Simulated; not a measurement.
# SrN2C, Hartree-Fock: a self-consistent calculation at fixed positions

Program: an electronic-structure code (development build), plane waves with its own PAW datasets. The cell matches entry 2204347 of the Crystallography Open Database, at 1.036 times its volume per atom.

## Input

Lengths are in Å, energies in eV and positions fractional. Keys for the starting density, mixing and convergence are left out.

```yaml
crystal:
  lattice:
    - [2.010039, 3.481488, 0.0]
    - [-2.010039, 3.481488, 0.0]
    - [-2.010039, 1.160493, 5.068433]
  atoms:
    - { symbol: Sr, position: [0.5, 0.0, 0.5001] }
    - { symbol: "N", position: [0.082, 0.836, 0.246] }
    - { symbol: "N", position: [0.918, 0.164, 0.754] }
    - { symbol: C, position: [0.0, 0.0, 0.0] }
kpoints:
  mp_grid: { grid: [3, 4, 2], shift: [0, 0, 0] }
magnetization:
  spin_polarized: false
scf:
  occupations: { method: gaussian, width: 0.0149 }
hamiltonian:
  pseudopotentials: { kind: paw }
  xc: hf
basis:
  ecutwfc: 420
```

## Result

The hybrid ran on the mesh above. Its free energy and density were then corrected to a 5×6×4 mesh, by adding the change that a PBE run showed between the two meshes.

- Free energy: -4506.6886 eV per cell, -1126.6721 eV per atom (its zero depends on the PAW datasets)
- Valence electrons: 24
- k-points at the start of the run: 14
- Spin: not polarised

Electrons near each atom are the smooth valence density's integral over a sphere (radii in Å: Sr 1.40, N 1.02, C 1.06). The spheres may overlap, only waves up to 11 Å⁻¹ are summed, and the values aren't ionic charges.

| Atom | Electrons |
|---|---|
| Sr 1 | 7.98 |
| N 2 | 5.38 |
| N 3 | 5.38 |
| C 4 | 5.05 |

Long-wave Fourier components of the smooth valence density, as the integral over the cell of the density times exp(-iG·r), in electrons:

| h k l | d, Å | Re | Im |
|---|---|---|---|
| 0 0 1 | 5.068 | -3.94 | 0.00 |
| 0 1 1 | 3.394 | 3.82 | 0.00 |
| 1 0 0 | 3.394 | 3.82 | 0.00 |
| 1 1 0 | 3.394 | 3.82 | 0.00 |
| 0 1 0 | 3.165 | 10.9 | 0.00 |
| 1 0 -1 | 3.165 | 10.9 | 0.00 |
| 1 1 1 | 3.165 | 10.9 | 0.00 |
| 1 0 1 | 2.567 | 2.56 | 0.00 |
| 1 1 -1 | 2.567 | 2.56 | 0.00 |
| 0 1 2 | 2.567 | 2.56 | 0.00 |
| 0 0 2 | 2.534 | -0.82 | 0.00 |
| 0 1 -1 | 2.290 | -6.26 | 0.00 |
| 1 0 -2 | 2.290 | -6.26 | 0.00 |
| 1 1 2 | 2.290 | -6.26 | 0.00 |

This state isn't known to be the ground state.
